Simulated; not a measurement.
# Sm2Te2, PBE: a self-consistent calculation at fixed positions

Program: an electronic-structure code (development build), plane waves with its own PAW datasets. The cell matches entry 9008722 of the Crystallography Open Database, at 0.961 times its volume per atom.

## Input

Lengths are in Å, energies in eV and positions fractional. Keys for the starting density, mixing and convergence are left out.

```yaml
crystal:
  lattice:
    - [0.0, 6.50713115, 6.50713115]
    - [3.25356558, 0.0, 3.25356558]
    - [3.25356558, 3.25356558, 0.0]
  atoms:
    - { symbol: Sm, position: [0.0, 0.0, 0.0], spin: 5.0 }
    - { symbol: Sm, position: [0.5, 0.0, 0.0], spin: 5.0 }
    - { symbol: Te, position: [0.25, 0.5, 0.5] }
    - { symbol: Te, position: [0.75, 0.5, 0.5] }
kpoints:
  mp_grid: { grid: [3, 5, 5], shift: [0.5, 0.5, 0.5] }
magnetization:
  spin_polarized: true
scf:
  occupations: { method: fermi_dirac, width: 0.0451 }
hamiltonian:
  pseudopotentials: { kind: paw }
  xc: pbe
basis:
  ecutwfc: 420
```

## Result

- Free energy: -30455.5932 eV per cell, -7613.8983 eV per atom (its zero depends on the PAW datasets)
- Energy extrapolated to zero smearing: -30455.5256 eV per cell
- Valence electrons: 64
- k-points at the start of the run: 38 (the crystal's symmetry wasn't imposed)
- Spin: collinear
- Total spin moment of the cell: about 11.9 μB

Electrons near each atom are the smooth valence density's integral over a sphere (radii in Å: Sm 1.40, Te 1.40). The spheres may overlap, only waves up to 11 Å⁻¹ are summed, and the values aren't ionic charges. The spin moments are the program's own, from other spheres that don't overlap.

| Atom | Electrons | Spin moment, μB |
|---|---|---|
| Sm 1 | 13.73 | 5.79 |
| Sm 2 | 13.73 | 5.78 |
| Te 3 | 14.24 | -0.06 |
| Te 4 | 14.24 | -0.06 |

Long-wave Fourier components of the smooth valence density, as its integral over the cell times exp(-iG·r), in electrons:

| h k l | d, Å | Re | Im |
|---|---|---|---|
| 0 0 1 | 3.757 | -1.41 | 0.00 |
| 0 1 0 | 3.757 | -1.41 | 0.00 |
| 2 1 1 | 3.757 | -1.41 | 0.00 |
| 2 0 0 | 3.757 | -1.41 | 0.00 |
| 0 1 1 | 3.254 | 39.0 | 0.00 |
| 2 1 0 | 3.254 | 39.0 | 0.00 |
| 2 0 1 | 3.254 | 39.0 | 0.00 |
| 0 1 -1 | 2.301 | 27.3 | 0.00 |
| 2 1 2 | 2.301 | 27.2 | 0.00 |
| 2 2 1 | 2.301 | 27.2 | 0.00 |
| 2 0 -1 | 2.301 | 27.2 | 0.00 |
| 2 -1 0 | 2.301 | 27.2 | 0.00 |
| 4 1 1 | 2.301 | 27.3 | 0.00 |
| 2 2 2 | 1.962 | -1.34 | 0.00 |

This state isn't known to be the ground state. An open f shell has many self-consistent states, and a run often ends in a higher one.
